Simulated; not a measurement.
# P2Au2Sn2, a composed functional: a self-consistent calculation at fixed positions

Program: an electronic-structure code (development build), plane waves with its own PAW datasets. The cell is a known structure type with other elements put in, at an estimated volume. It was generated, and needn't be a real material.

## Input

Lengths are in Å, energies in eV and positions fractional. Keys for the starting density, mixing and convergence are left out.

```yaml
crystal:
  lattice:
    - [4.418535, 0.0, 0.0]
    - [-2.209268, 3.826566, 0.0]
    - [0.0, 0.0, 7.299448]
  atoms:
    - { symbol: P, position: [0.3333, 0.6667, 0.48] }
    - { symbol: P, position: [0.6666, 0.3333, 0.98] }
    - { symbol: Au, position: [0.3333, 0.6667, 0.046] }
    - { symbol: Au, position: [0.6666, 0.3333, 0.546] }
    - { symbol: Sn, position: [0.0, 0.0, 0.0] }
    - { symbol: Sn, position: [0.0, 0.0, 0.5] }
kpoints:
  mp_grid: { grid: [5, 5, 3], shift: [0.0, 0.0, 0.5] }
magnetization:
  spin_polarized: false
scf:
  occupations: { method: fermi_dirac }
  lower_state_search: "off"
hamiltonian:
  pseudopotentials: { kind: paw }
  xc: { exchange: rpw86, correlation: lda }
basis:
  ecutwfc: 420
```

## Result

- Free energy: -40466.1692 eV per cell, -6744.3615 eV per atom (its zero depends on the PAW datasets)
- Energy extrapolated to zero smearing: -40466.1329 eV per cell
- Valence electrons: 76
- k-points at the start of the run: 24
- Spin: not polarised

Electrons near each atom are the smooth valence density's integral over a sphere (radii in Å: P 1.39, Au 1.40, Sn 1.40). The spheres may overlap, only waves up to 11 Å⁻¹ are summed, and the values aren't ionic charges.

| Atom | Electrons |
|---|---|
| P 1 | 4.76 |
| P 2 | 4.76 |
| Au 3 | 18.14 |
| Au 4 | 18.14 |
| Sn 5 | 12.63 |
| Sn 6 | 12.63 |

Long-wave Fourier components of the smooth valence density, as its integral over the cell times exp(-iG·r), in electrons:

| h k l | d, Å | Re | Im |
|---|---|---|---|
| 0 1 0 | 3.827 | 2.77 | 0.00 |
| 1 -1 0 | 3.827 | 2.76 | -0.01 |
| 1 0 0 | 3.827 | 2.76 | -0.01 |
| 0 0 2 | 3.650 | 46.3 | -13.5 |
| 0 1 1 | 3.389 | 6.87 | 17.5 |
| 0 1 -1 | 3.389 | -6.87 | 17.5 |
| 1 -1 1 | 3.389 | 6.87 | 17.5 |
| 1 -1 -1 | 3.389 | -6.88 | 17.5 |
| 1 0 1 | 3.389 | -6.87 | -17.5 |
| 1 0 -1 | 3.389 | 6.88 | -17.5 |
| 0 1 2 | 2.641 | 4.60 | 5.33 |
| 0 1 -2 | 2.641 | 4.60 | -5.33 |
| 1 -1 2 | 2.641 | 4.59 | 5.33 |
| 1 -1 -2 | 2.641 | 4.59 | -5.34 |

This state isn't known to be the ground state.
